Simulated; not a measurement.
# I6Re2, a composed functional: a self-consistent calculation at fixed positions

Program: an electronic-structure code (development build), plane waves with its own PAW datasets. The cell is a known structure type with other elements put in, then strained and with its atoms displaced. It was generated, and needn't be a real material.

## Input

Lengths are in Å, energies in eV and positions fractional. Keys for the starting density, mixing and convergence are left out.

```yaml
crystal:
  lattice:
    - [8.242872, 0.077929, 0.139776]
    - [-4.053948, 7.067038, -0.161311]
    - [0.079791, -0.060262, 4.808335]
  atoms:
    - { symbol: I, position: [0.382406, 0.259806, 0.254907] }
    - { symbol: I, position: [0.083577, 0.379743, 0.760145] }
    - { symbol: I, position: [0.712826, 0.080537, 0.250269] }
    - { symbol: I, position: [0.593662, 0.695112, 0.7701] }
    - { symbol: I, position: [0.908156, 0.627384, 0.248547] }
    - { symbol: I, position: [0.320357, 0.920228, 0.750074] }
    - { symbol: Re, position: [0.327488, 0.660741, 0.248686] }
    - { symbol: Re, position: [0.692612, 0.356008, 0.759435] }
kpoints:
  mp_grid: { grid: [3, 3, 4], shift: [0.5, 0.5, 0.5] }
magnetization:
  spin_polarized: false
scf:
  occupations: { method: methfessel_paxton, width: 0.1569 }
  lower_state_search: "off"
hamiltonian:
  pseudopotentials: { kind: paw }
  xc: { exchange: { rpw86: 0.19, slater: 0.81 }, correlation: pbesol }
basis:
  ecutwfc: 420
```

## Result

- Free energy: -65360.3800 eV per cell, -8170.0475 eV per atom (its zero depends on the PAW datasets)
- Energy extrapolated to zero smearing: -65360.3800 eV per cell
- Valence electrons: 132
- k-points at the start of the run: 18
- Spin: not polarised

Electrons near each atom are the smooth valence density's integral over a sphere (radii in Å: I 1.40, Re 1.40). The spheres may overlap, only waves up to 11 Å⁻¹ are summed, and the values aren't ionic charges.

| Atom | Electrons |
|---|---|
| I 1 | 14.92 |
| I 2 | 14.90 |
| I 3 | 14.91 |
| I 4 | 14.91 |
| I 5 | 14.90 |
| I 6 | 14.91 |
| Re 7 | 12.95 |
| Re 8 | 12.94 |

Long-wave Fourier components of the smooth valence density, as its integral over the cell times exp(-iG·r), in electrons:

| h k l | d, Å | Re | Im |
|---|---|---|---|
| 1 0 0 | 7.188 | -18.9 | 0.61 |
| 0 1 0 | 7.103 | -16.3 | 0.33 |
| 1 -1 0 | 7.067 | -20.1 | 0.55 |
| 0 0 1 | 4.805 | 3.04 | -0.23 |
| 1 1 0 | 4.141 | -10.5 | -5.32 |
| 2 -1 0 | 4.119 | -5.83 | 0.73 |
| 1 -2 0 | 4.071 | -4.23 | 0.01 |
| 1 -1 1 | 4.053 | -5.19 | -0.68 |
| 0 1 -1 | 4.029 | -0.03 | 5.61 |
| 1 0 1 | 4.026 | 1.62 | -0.65 |
| 1 0 -1 | 3.965 | -2.60 | 3.14 |
| 0 1 1 | 3.933 | -3.17 | -3.57 |
| 1 -1 -1 | 3.898 | 5.89 | 3.34 |
| 2 0 0 | 3.594 | -14.2 | 6.72 |

This state isn't known to be the ground state.
